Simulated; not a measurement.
# Sb4Se4I4, r2SCAN: a self-consistent calculation at fixed positions

Program: an electronic-structure code (development build), plane waves with its own PAW datasets. The cell is strained, with displaced atoms. It was generated, and needn't be a real material.

## Input

Lengths are in Å, energies in eV and positions fractional. Keys for the starting density, mixing and convergence are left out.

```yaml
crystal:
  lattice:
    - [8.978499, 0.032838, 0.044283]
    - [0.015581, 4.234168, 0.015432]
    - [0.053009, 0.038934, 10.80301]
  atoms:
    - { symbol: Sb, position: [0.118723, 0.29561, 0.138512] }
    - { symbol: Sb, position: [0.363473, 0.774289, 0.609385] }
    - { symbol: Sb, position: [0.628251, 0.253128, 0.361804] }
    - { symbol: Sb, position: [0.871289, 0.78119, 0.858778] }
    - { symbol: Se, position: [0.830047, 0.247191, 0.064976] }
    - { symbol: Se, position: [0.640181, 0.734831, 0.530481] }
    - { symbol: Se, position: [0.333416, 0.176518, 0.427152] }
    - { symbol: Se, position: [0.160745, 0.744131, 0.945492] }
    - { symbol: I, position: [0.50809, 0.282806, 0.844323] }
    - { symbol: I, position: [0.984627, 0.734752, 0.309847] }
    - { symbol: I, position: [0.018451, 0.255327, 0.67028] }
    - { symbol: I, position: [0.469819, 0.754061, 0.161852] }
kpoints:
  mp_grid: { grid: [2, 4, 2], shift: [0.5, 0.0, 0.0] }
magnetization:
  spin_polarized: false
scf:
  occupations: { method: fermi_dirac }
  lower_state_search: "off"
hamiltonian:
  pseudopotentials: { kind: paw }
  xc: r2scan
basis:
  ecutwfc: 500
```

## Result

- Free energy: -78023.8433 eV per cell, -6501.9869 eV per atom (its zero depends on the PAW datasets)
- Energy extrapolated to zero smearing: -78023.8409 eV per cell
- Valence electrons: 192
- k-points at the start of the run: 8
- Spin: not polarised

Electrons near each atom are the smooth valence density's integral over a sphere (radii in Å: Sb 1.40, Se 1.40, I 1.40). The spheres may overlap, only waves up to 11 Å⁻¹ are summed, and the values aren't ionic charges.

| Atom | Electrons |
|---|---|
| Sb 1 | 12.82 |
| Sb 2 | 12.84 |
| Sb 3 | 12.79 |
| Sb 4 | 12.71 |
| Se 5 | 14.84 |
| Se 6 | 14.98 |
| Se 7 | 14.93 |
| Se 8 | 14.86 |
| I 9 | 15.01 |
| I 10 | 15.09 |
| I 11 | 15.04 |
| I 12 | 15.02 |

Long-wave Fourier components of the smooth valence density, as the integral over the cell of the density times exp(-iG·r), in electrons:

| h k l | d, Å | Re | Im |
|---|---|---|---|
| 0 0 1 | 10.802 | 1.65 | -7.66 |
| 1 0 0 | 8.978 | -0.70 | -3.37 |
| 1 0 1 | 6.938 | 25.7 | 3.13 |
| 1 0 -1 | 6.872 | 24.3 | -0.25 |
| 0 0 2 | 5.401 | 8.00 | 2.69 |
| 1 0 2 | 4.648 | -19.7 | -7.05 |
| 1 0 -2 | 4.608 | -2.46 | 5.26 |
| 2 0 0 | 4.489 | 27.5 | 0.67 |
| 0 1 0 | 4.234 | 0.79 | 1.60 |
| 2 0 1 | 4.160 | -5.36 | 3.44 |
| 2 0 -1 | 4.131 | 7.38 | 0.99 |
| 0 1 1 | 3.952 | -10.7 | -1.58 |
| 0 1 -1 | 3.932 | -2.08 | -2.40 |
| 1 1 0 | 3.840 | 0.45 | -4.84 |

This state isn't known to be the ground state.
